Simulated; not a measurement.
# Lu2Sr2Cu2S6, PBE: a self-consistent calculation at fixed positions

Program: an electronic-structure code (development build), plane waves with its own PAW datasets. The cell is a slab in vacuum. It was generated, and needn't be a real material.

## Input

Lengths are in Å, energies in eV and positions fractional. Keys for the starting density, mixing and convergence are left out.

```yaml
crystal:
  lattice:
    - [10.162176, 0.0, 0.0]
    - [0.004516, 3.96849, 0.0]
    - [0.0, 0.0, 13.893135]
  atoms:
    - { symbol: Lu, position: [0.990145, 0.262193, 0.180115] }
    - { symbol: Lu, position: [0.519895, 0.218222, 0.181749] }
    - { symbol: Sr, position: [0.762105, 0.256419, 0.425003] }
    - { symbol: Sr, position: [0.244339, 0.607666, 0.387275] }
    - { symbol: Cu, position: [0.757457, 0.635004, 0.199394] }
    - { symbol: Cu, position: [0.23234, 0.61685, 0.158547] }
    - { symbol: S, position: [0.914686, 0.677618, 0.298838] }
    - { symbol: S, position: [0.437694, 0.749215, 0.055896] }
    - { symbol: S, position: [0.064412, 0.647487, 0.046116] }
    - { symbol: S, position: [0.549368, 0.626044, 0.313417] }
    - { symbol: S, position: [0.772338, 0.242021, 0.109741] }
    - { symbol: S, position: [0.256254, 0.221159, 0.259724] }
kpoints:
  mp_grid: { grid: [2, 5, 1], shift: [0.0, 0.0, 0.0] }
magnetization:
  spin_polarized: false
scf:
  occupations: { method: fermi_dirac }
  lower_state_search: "off"
hamiltonian:
  pseudopotentials: { kind: paw }
  xc: pbe
basis:
  ecutwfc: 420
```

## Result

- Free energy: -55226.9201 eV per cell, -4602.2433 eV per atom (its zero depends on the PAW datasets)
- Energy extrapolated to zero smearing: -55226.8229 eV per cell
- Valence electrons: 144
- k-points at the start of the run: 6
- Spin: not polarised

Electrons near each atom are the smooth valence density's integral over a sphere (radii in Å: Lu 1.40, Sr 1.40, Cu 1.40, S 1.32). The spheres may overlap, only waves up to 11 Å⁻¹ are summed, and the values aren't ionic charges.

| Atom | Electrons |
|---|---|
| Lu 1 | 23.08 |
| Lu 2 | 22.85 |
| Sr 3 | 7.96 |
| Sr 4 | 8.22 |
| Cu 5 | 19.10 |
| Cu 6 | 18.67 |
| S 7 | 5.58 |
| S 8 | 5.18 |
| S 9 | 5.24 |
| S 10 | 5.38 |
| S 11 | 5.63 |
| S 12 | 5.64 |

Long-wave Fourier components of the smooth valence density, as its integral over the cell times exp(-iG·r), in electrons:

| h k l | d, Å | Re | Im |
|---|---|---|---|
| 0 0 1 | 13.893 | 32.5 | -112 |
| 1 0 0 | 10.162 | 4.10 | 4.66 |
| 1 0 1 | 8.202 | 7.27 | -7.16 |
| 1 0 -1 | 8.202 | -3.14 | -1.84 |
| 0 0 2 | 6.947 | -49.1 | -50.6 |
| 1 0 2 | 5.735 | -0.77 | -9.79 |
| 1 0 -2 | 5.735 | 0.00 | -3.51 |
| 2 0 0 | 5.081 | -2.45 | -1.29 |
| 2 0 1 | 4.772 | 13.9 | -2.65 |
| 2 0 -1 | 4.772 | 16.2 | -2.40 |
| 0 0 3 | 4.631 | -56.0 | 3.28 |
| 1 0 3 | 4.214 | -12.1 | -7.49 |
| 1 0 -3 | 4.214 | 5.52 | -6.39 |
| 2 0 2 | 4.101 | -9.91 | -12.8 |

This state isn't known to be the ground state.
